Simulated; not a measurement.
# Mg4Li4N4, r2SCAN: a self-consistent calculation at fixed positions

Program: an electronic-structure code (development build), plane waves with its own PAW datasets. The cell matches entry 1526992 of the Crystallography Open Database, at 1.020 times its volume per atom.

## Input

Lengths are in Å, energies in eV and positions fractional. Keys for the starting density, mixing and convergence are left out.

```yaml
crystal:
  lattice:
    - [7.205141, 0.0, 0.0]
    - [0.0, 3.52971, 0.0]
    - [0.0, 0.0, 5.04684]
  atoms:
    - { symbol: Mg, position: [0.1442, 0.25, 0.0203] }
    - { symbol: Mg, position: [0.3558, 0.75, 0.5203] }
    - { symbol: Mg, position: [0.6442, 0.25, 0.4797] }
    - { symbol: Mg, position: [0.8558, 0.75, 0.9797] }
    - { symbol: Li, position: [0.0948, 0.25, 0.5281] }
    - { symbol: Li, position: [0.4052, 0.75, 0.0281] }
    - { symbol: Li, position: [0.5948, 0.25, 0.9719] }
    - { symbol: Li, position: [0.9052, 0.75, 0.4719] }
    - { symbol: "N", position: [0.3792, 0.25, 0.269] }
    - { symbol: "N", position: [0.1208, 0.75, 0.769] }
    - { symbol: "N", position: [0.8792, 0.25, 0.231] }
    - { symbol: "N", position: [0.6208, 0.75, 0.731] }
kpoints:
  mp_grid: { grid: [3, 5, 4], shift: [0.0, 0.0, 0.5] }
magnetization:
  spin_polarized: false
scf:
  occupations: { method: fermi_dirac }
  lower_state_search: "off"
hamiltonian:
  pseudopotentials: { kind: paw }
  xc: r2scan
basis:
  ecutwfc: 500
```

## Result

- Free energy: -10074.6764 eV per cell, -839.5564 eV per atom (its zero depends on the PAW datasets)
- Energy extrapolated to zero smearing: -10074.6764 eV per cell
- Valence electrons: 72
- k-points at the start of the run: 12
- Spin: not polarised

Electrons near each atom are the smooth valence density's integral over a sphere (radii in Å: Mg 1.40, Li 1.40, N 1.02). The spheres may overlap, only waves up to 11 Å⁻¹ are summed, and the values aren't ionic charges.

| Atom | Electrons |
|---|---|
| Mg 1 | 9.48 |
| Mg 2 | 9.48 |
| Mg 3 | 9.48 |
| Mg 4 | 9.48 |
| Li 5 | 3.30 |
| Li 6 | 3.30 |
| Li 7 | 3.30 |
| Li 8 | 3.30 |
| N 9 | 4.87 |
| N 10 | 4.87 |
| N 11 | 4.87 |
| N 12 | 4.87 |

Long-wave Fourier components of the smooth valence density, as its integral over the cell times exp(-iG·r), in electrons:

| h k l | d, Å | Re | Im |
|---|---|---|---|
| 1 0 1 | 4.134 | 14.0 | 0.00 |
| 1 0 -1 | 4.134 | 14.0 | 0.00 |
| 2 0 0 | 3.603 | -3.36 | 0.00 |
| 2 0 1 | 2.932 | 11.9 | 0.00 |
| 2 0 -1 | 2.932 | -11.9 | 0.00 |
| 0 1 1 | 2.893 | -16.2 | 0.00 |
| 0 1 -1 | 2.893 | 16.2 | 0.00 |
| 1 1 1 | 2.684 | -16.2 | 0.00 |
| 1 1 -1 | 2.684 | -16.2 | 0.00 |
| 1 -1 1 | 2.684 | 16.2 | 0.00 |
| 1 -1 -1 | 2.684 | 16.2 | 0.00 |
| 0 0 2 | 2.523 | 20.4 | 0.00 |
| 2 1 0 | 2.521 | -20.1 | 0.00 |
| 2 -1 0 | 2.521 | 20.1 | 0.00 |

This state isn't known to be the ground state.
